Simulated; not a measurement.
# La2S2I2, PBE: a self-consistent calculation at fixed positions

Program: an electronic-structure code (development build), plane waves with its own PAW datasets. The cell is a known structure type with other elements put in, at an estimated volume. It was generated, and needn't be a real material.

## Input

Lengths are in Å, energies in eV and positions fractional. Keys for the starting density, mixing and convergence are left out.

```yaml
crystal:
  lattice:
    - [4.687521, 0.0, 0.0]
    - [0.0, 4.687521, 0.0]
    - [0.0, 0.0, 8.119062]
  atoms:
    - { symbol: La, position: [0.25, 0.25, 0.23005] }
    - { symbol: La, position: [0.75, 0.75, 0.76995] }
    - { symbol: S, position: [0.25, 0.25, 0.6504] }
    - { symbol: S, position: [0.75, 0.75, 0.3496] }
    - { symbol: I, position: [0.75, 0.25, 0.0] }
    - { symbol: I, position: [0.25, 0.75, 0.0] }
kpoints:
  mp_grid: { grid: [4, 4, 3], shift: [0.0, 0.0, 0.0] }
magnetization:
  spin_polarized: false
scf:
  occupations: { method: fermi_dirac }
  lower_state_search: "off"
hamiltonian:
  pseudopotentials: { kind: paw }
  xc: pbe
basis:
  ecutwfc: 420
```

## Result

- Free energy: -29336.4801 eV per cell, -4889.4134 eV per atom (its zero depends on the PAW datasets)
- Energy extrapolated to zero smearing: -29336.4796 eV per cell
- Valence electrons: 68
- k-points at the start of the run: 12
- Spin: not polarised

Electrons near each atom are the smooth valence density's integral over a sphere (radii in Å: La 1.40, S 1.32, I 1.40). The spheres may overlap, only waves up to 11 Å⁻¹ are summed, and the values aren't ionic charges.

| Atom | Electrons |
|---|---|
| La 1 | 8.19 |
| La 2 | 8.19 |
| S 3 | 5.13 |
| S 4 | 5.13 |
| I 5 | 15.36 |
| I 6 | 15.36 |

Long-wave Fourier components of the smooth valence density, as its integral over the cell times exp(-iG·r), in electrons:

| h k l | d, Å | Re | Im |
|---|---|---|---|
| 0 0 1 | 8.119 | 27.1 | 0.00 |
| 0 0 2 | 4.059 | 11.0 | 0.00 |
| 0 1 1 | 4.059 | -5.35 | 0.00 |
| 0 1 -1 | 4.059 | 5.35 | 0.00 |
| 1 0 1 | 4.059 | -5.35 | 0.00 |
| 1 0 -1 | 4.059 | 5.35 | 0.00 |
| 1 1 0 | 3.315 | 6.45 | 0.00 |
| 1 -1 0 | 3.315 | -6.45 | 0.00 |
| 0 1 2 | 3.069 | -7.46 | 0.00 |
| 0 1 -2 | 3.069 | 7.46 | 0.00 |
| 1 0 2 | 3.069 | -7.46 | 0.00 |
| 1 0 -2 | 3.069 | 7.46 | 0.00 |
| 1 1 1 | 3.069 | 22.8 | 0.00 |
| 1 1 -1 | 3.069 | 22.8 | 0.00 |

This state isn't known to be the ground state.
